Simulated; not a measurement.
# Tl2Ga2Se4, PBE: a self-consistent calculation at fixed positions

Program: an electronic-structure code (development build), plane waves with its own PAW datasets. The cell is strained, with displaced atoms. It was generated, and needn't be a real material.

## Input

Lengths are in Å, energies in eV and positions fractional. Keys for the starting density, mixing and convergence are left out.

```yaml
crystal:
  lattice:
    - [-0.062958, 0.046838, 6.316408]
    - [3.954761, -3.989491, 3.08931]
    - [4.079065, 4.050838, -3.168319]
  atoms:
    - { symbol: Tl, position: [0.222899, 0.009953, 0.023271] }
    - { symbol: Tl, position: [0.778269, 0.050553, 0.000609] }
    - { symbol: Ga, position: [0.772752, 0.499773, 0.498421] }
    - { symbol: Ga, position: [0.305422, 0.451544, 0.454266] }
    - { symbol: Se, position: [0.649994, 0.532387, 0.813919] }
    - { symbol: Se, position: [0.154927, 0.165472, 0.512118] }
    - { symbol: Se, position: [0.322793, 0.516022, 0.200308] }
    - { symbol: Se, position: [0.848106, 0.806238, 0.473055] }
kpoints:
  mp_grid: { grid: [4, 3, 3], shift: [0.0, 0.0, 0.5] }
magnetization:
  spin_polarized: false
scf:
  occupations: { method: fermi_dirac }
  lower_state_search: "off"
hamiltonian:
  pseudopotentials: { kind: paw }
  xc: pbe
basis:
  ecutwfc: 420
```

## Result

- Free energy: -52331.4139 eV per cell, -6541.4267 eV per atom (its zero depends on the PAW datasets)
- Energy extrapolated to zero smearing: -52331.4137 eV per cell
- Valence electrons: 116
- k-points at the start of the run: 19
- Spin: not polarised

Electrons near each atom are the smooth valence density's integral over a sphere (radii in Å: Tl 1.40, Ga 1.40, Se 1.40). The spheres may overlap, only waves up to 11 Å⁻¹ are summed, and the values aren't ionic charges.

| Atom | Electrons |
|---|---|
| Tl 1 | 11.22 |
| Tl 2 | 11.24 |
| Ga 3 | 12.27 |
| Ga 4 | 12.84 |
| Se 5 | 15.02 |
| Se 6 | 15.03 |
| Se 7 | 15.62 |
| Se 8 | 15.02 |

Long-wave Fourier components of the smooth valence density, as its integral over the cell times exp(-iG·r), in electrons:

| h k l | d, Å | Re | Im |
|---|---|---|---|
| 0 0 1 | 5.743 | -19.6 | -6.66 |
| 0 1 0 | 5.655 | -17.6 | -1.95 |
| 1 0 0 | 5.013 | 2.83 | -0.76 |
| 1 0 -1 | 5.013 | 8.37 | 1.58 |
| 1 1 -1 | 4.941 | -2.19 | 0.31 |
| 1 1 0 | 4.917 | 3.98 | -2.95 |
| 0 1 -1 | 4.043 | 16.7 | -1.74 |
| 0 1 1 | 4.016 | 18.1 | 2.02 |
| 2 1 -1 | 3.158 | 16.0 | 12.0 |
| 1 0 1 | 3.156 | -31.7 | -1.33 |
| 1 0 -2 | 3.155 | 36.5 | 6.24 |
| 1 -1 0 | 3.150 | 39.3 | -0.81 |
| 1 -1 -1 | 3.144 | -38.2 | 3.66 |
| 1 1 -2 | 3.144 | -17.0 | -2.34 |

This state isn't known to be the ground state.
